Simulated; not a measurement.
# Ca10Hg6, r2SCAN: a self-consistent calculation at fixed positions

Program: an electronic-structure code (development build), plane waves with its own PAW datasets. The cell is a slab in vacuum. It was generated, and needn't be a real material.

## Input

Lengths are in Å, energies in eV and positions fractional. Keys for the starting density, mixing and convergence are left out.

```yaml
crystal:
  lattice:
    - [8.238814, 0.0, 0.0]
    - [0.01632, 8.335752, 0.0]
    - [0.0, 0.0, 14.46341]
  atoms:
    - { symbol: Ca, position: [0.959998, 0.468193, 0.154645] }
    - { symbol: Ca, position: [0.45058, 0.659728, 0.18459] }
    - { symbol: Ca, position: [0.597251, 0.13456, 0.163192] }
    - { symbol: Ca, position: [0.129653, 0.953434, 0.151583] }
    - { symbol: Ca, position: [0.08583, 0.977015, 0.463948] }
    - { symbol: Ca, position: [0.656022, 0.147494, 0.443581] }
    - { symbol: Ca, position: [0.466847, 0.636948, 0.473544] }
    - { symbol: Ca, position: [0.982916, 0.51113, 0.463749] }
    - { symbol: Ca, position: [0.325198, 0.27506, 0.294451] }
    - { symbol: Ca, position: [0.775554, 0.803958, 0.325735] }
    - { symbol: Hg, position: [0.332076, 0.290811, 0.045415] }
    - { symbol: Hg, position: [0.791493, 0.797105, 0.043318] }
    - { symbol: Hg, position: [0.171007, 0.685813, 0.317193] }
    - { symbol: Hg, position: [0.713782, 0.45083, 0.29826] }
    - { symbol: Hg, position: [0.39558, 0.948155, 0.32694] }
    - { symbol: Hg, position: [0.95236, 0.213698, 0.327783] }
kpoints:
  mp_grid: { grid: [3, 2, 1], shift: [0.0, 0.5, 0.0] }
magnetization:
  spin_polarized: false
scf:
  occupations: { method: fermi_dirac, width: 0.0244 }
  lower_state_search: "off"
hamiltonian:
  pseudopotentials: { kind: paw }
  xc: r2scan
basis:
  ecutwfc: 500
```

## Result

- Free energy: -101184.2082 eV per cell, -6324.0130 eV per atom (its zero depends on the PAW datasets)
- Energy extrapolated to zero smearing: -101184.1943 eV per cell
- Valence electrons: 220
- k-points at the start of the run: 3
- Spin: not polarised

Electrons near each atom are the smooth valence density's integral over a sphere (radii in Å: Ca 1.40, Hg 1.40). The spheres may overlap, only waves up to 11 Å⁻¹ are summed, and the values aren't ionic charges.

| Atom | Electrons |
|---|---|
| Ca 1 | 8.31 |
| Ca 2 | 8.34 |
| Ca 3 | 8.33 |
| Ca 4 | 8.27 |
| Ca 5 | 8.31 |
| Ca 6 | 8.34 |
| Ca 7 | 8.25 |
| Ca 8 | 8.31 |
| Ca 9 | 8.42 |
| Ca 10 | 8.38 |
| Hg 11 | 18.52 |
| Hg 12 | 18.50 |
| Hg 13 | 18.68 |
| Hg 14 | 18.70 |
| Hg 15 | 18.72 |
| Hg 16 | 18.69 |

Long-wave Fourier components of the smooth valence density, as its integral over the cell times exp(-iG·r), in electrons:

| h k l | d, Å | Re | Im |
|---|---|---|---|
| 0 0 1 | 14.463 | -19.0 | -142 |
| 0 1 0 | 8.336 | -0.50 | 1.91 |
| 1 0 0 | 8.239 | 2.49 | -1.38 |
| 0 0 2 | 7.232 | -15.2 | 33.2 |
| 0 1 1 | 7.222 | -1.15 | -1.26 |
| 0 1 -1 | 7.222 | 0.61 | -4.46 |
| 1 0 1 | 7.159 | -11.6 | -0.07 |
| 1 0 -1 | 7.159 | -6.64 | 2.78 |
| 1 1 0 | 5.865 | -8.74 | -6.31 |
| 1 -1 0 | 5.854 | -2.81 | -13.1 |
| 0 1 2 | 5.463 | 6.04 | 6.28 |
| 0 1 -2 | 5.463 | 6.38 | -0.56 |
| 1 1 1 | 5.436 | -50.4 | 24.5 |
| 1 1 -1 | 5.436 | -16.5 | 32.4 |

This state isn't known to be the ground state.
